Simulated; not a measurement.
# Te6Br2Sn2Se, a composed functional: a self-consistent calculation at fixed positions

Program: an electronic-structure code (development build), plane waves with its own PAW datasets. The cell is a crystal's, with a point defect. It was generated, and needn't be a real material.

## Input

Lengths are in Å, energies in eV and positions fractional. Keys for the starting density, mixing and convergence are left out.

```yaml
crystal:
  lattice:
    - [7.509994, 0.016435, -0.039757]
    - [-3.740764, 6.471866, 0.203679]
    - [-3.790043, 2.36422, 7.579128]
  atoms:
    - { symbol: Te, position: [0.938563, 0.733968, 0.75566] }
    - { symbol: Te, position: [0.285032, 0.455413, 0.735328] }
    - { symbol: Te, position: [0.517362, 0.062257, 0.757795] }
    - { symbol: Te, position: [0.089941, 0.295766, 0.235803] }
    - { symbol: Te, position: [0.713564, 0.540592, 0.256952] }
    - { symbol: Te, position: [0.478945, 0.91631, 0.24855] }
    - { symbol: Br, position: [0.357654, 0.68541, 0.993909] }
    - { symbol: Br, position: [0.688689, 0.31827, 0.007824] }
    - { symbol: Sn, position: [0.057017, 0.976798, 0.164204] }
    - { symbol: Sn, position: [0.938038, 0.071774, 0.816129] }
    - { symbol: Se, position: [0.408575, 0.326603, 0.078579] }
kpoints:
  mp_grid: { grid: [3, 3, 3], shift: [0.5, 0.0, 0.0] }
magnetization:
  spin_polarized: false
scf:
  occupations: { method: fermi_dirac, width: 0.026 }
  lower_state_search: "off"
hamiltonian:
  pseudopotentials: { kind: paw }
  xc:
    exchange: { pbe: { weight: 1.0, kappa: 1.083, mu: 0.1496 } }
    correlation: { pbe: { weight: 1.0, beta: 0.0491 } }
basis:
  ecutwfc: 420
```

## Result

- Free energy: -64443.0680 eV per cell, -5858.4607 eV per atom (its zero depends on the PAW datasets)
- Energy extrapolated to zero smearing: -64443.0590 eV per cell
- Valence electrons: 154
- k-points at the start of the run: 14
- Spin: not polarised

Electrons near each atom are the smooth valence density's integral over a sphere (radii in Å: Te 1.40, Br 1.40, Sn 1.40, Se 1.40). The spheres may overlap, only waves up to 11 Å⁻¹ are summed, and the values aren't ionic charges.

| Atom | Electrons |
|---|---|
| Te 1 | 13.98 |
| Te 2 | 14.10 |
| Te 3 | 13.99 |
| Te 4 | 14.08 |
| Te 5 | 14.12 |
| Te 6 | 13.96 |
| Br 7 | 6.13 |
| Br 8 | 6.13 |
| Sn 9 | 12.37 |
| Sn 10 | 12.29 |
| Se 11 | 15.31 |

Long-wave Fourier components of the smooth valence density, as its integral over the cell times exp(-iG·r), in electrons:

| h k l | d, Å | Re | Im |
|---|---|---|---|
| 0 0 1 | 7.489 | 37.1 | -6.37 |
| 1 -1 -1 | 6.292 | 17.5 | 2.96 |
| 1 0 0 | 6.284 | -4.45 | -9.21 |
| 0 1 0 | 6.128 | 4.23 | -14.2 |
| 0 1 1 | 5.751 | -5.40 | -6.65 |
| 1 0 -1 | 5.586 | -4.60 | -13.3 |
| 1 -1 0 | 5.525 | 18.7 | -1.79 |
| 1 -1 -2 | 4.326 | 6.73 | 7.42 |
| 1 0 1 | 4.293 | -4.16 | 1.08 |
| 0 1 -1 | 4.128 | 8.70 | -17.0 |
| 0 1 2 | 3.793 | -19.1 | -0.33 |
| 2 -1 -1 | 3.755 | -9.12 | -4.21 |
| 1 1 0 | 3.749 | -7.63 | 9.33 |
| 0 0 2 | 3.744 | -62.3 | -13.0 |

This state isn't known to be the ground state.
